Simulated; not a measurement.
# Zn2Rb3F7, a composed functional: a self-consistent calculation at fixed positions

Program: an electronic-structure code (development build), plane waves with its own PAW datasets. The cell is a known structure type with other elements put in, at an estimated volume. It was generated, and needn't be a real material.

## Input

Lengths are in Å, energies in eV and positions fractional. Keys for the starting density, mixing and convergence are left out.

```yaml
crystal:
  lattice:
    - [0.0, 4.207418, 0.0]
    - [4.207418, 0.0, 0.0]
    - [2.103709, 2.103709, -10.98713]
  atoms:
    - { symbol: Zn, position: [0.094, 0.094, 0.812] }
    - { symbol: Zn, position: [0.906, 0.906, 0.188] }
    - { symbol: Rb, position: [0.5, 0.5, 0.0] }
    - { symbol: F, position: [0.0, 0.0, 0.0] }
    - { symbol: F, position: [0.188, 0.188, 0.624] }
    - { symbol: F, position: [0.812, 0.812, 0.376] }
    - { symbol: Rb, position: [0.312, 0.312, 0.376] }
    - { symbol: Rb, position: [0.688, 0.688, 0.624] }
    - { symbol: F, position: [0.594, 0.094, 0.812] }
    - { symbol: F, position: [0.094, 0.594, 0.812] }
    - { symbol: F, position: [0.406, 0.906, 0.188] }
    - { symbol: F, position: [0.906, 0.406, 0.188] }
kpoints:
  mp_grid: { grid: [4, 4, 2], shift: [0.0, 0.0, 0.0] }
magnetization:
  spin_polarized: false
scf:
  occupations: { method: fermi_dirac, width: 0.0535 }
  lower_state_search: "off"
hamiltonian:
  pseudopotentials: { kind: paw }
  xc: { exchange: b88, correlation: lda }
basis:
  ecutwfc: 420
```

## Result

- Free energy: -22435.7733 eV per cell, -1869.6478 eV per atom (its zero depends on the PAW datasets)
- Energy extrapolated to zero smearing: -22435.7733 eV per cell
- Valence electrons: 100
- k-points at the start of the run: 14
- Spin: not polarised

Electrons near each atom are the smooth valence density's integral over a sphere (radii in Å: Zn 1.40, Rb 1.40, F 0.96). The spheres may overlap, only waves up to 11 Å⁻¹ are summed, and the values aren't ionic charges.

| Atom | Electrons |
|---|---|
| Zn 1 | 11.29 |
| Zn 2 | 11.29 |
| Rb 3 | 7.49 |
| F 4 | 6.74 |
| F 5 | 6.72 |
| F 6 | 6.72 |
| Rb 7 | 7.48 |
| Rb 8 | 7.48 |
| F 9 | 6.73 |
| F 10 | 6.73 |
| F 11 | 6.73 |
| F 12 | 6.73 |

Long-wave Fourier components of the smooth valence density, as its integral over the cell times exp(-iG·r), in electrons:

| h k l | d, Å | Re | Im |
|---|---|---|---|
| 0 0 1 | 10.987 | 12.8 | 0.00 |
| 0 0 2 | 5.494 | -19.9 | 0.00 |
| 0 1 0 | 4.132 | 16.8 | 0.00 |
| 0 1 1 | 4.132 | 16.8 | 0.00 |
| 1 0 0 | 4.132 | 16.8 | 0.00 |
| 1 0 1 | 4.132 | 16.8 | 0.00 |
| 0 0 3 | 3.662 | -12.0 | 0.00 |
| 0 1 2 | 3.648 | -4.44 | 0.00 |
| 0 1 -1 | 3.648 | -4.44 | 0.00 |
| 1 0 2 | 3.648 | -4.44 | 0.00 |
| 1 0 -1 | 3.648 | -4.44 | 0.00 |
| 0 1 3 | 3.039 | -12.7 | 0.00 |
| 0 1 -2 | 3.039 | -12.7 | 0.00 |
| 1 0 3 | 3.039 | -12.7 | 0.00 |

This state isn't known to be the ground state.
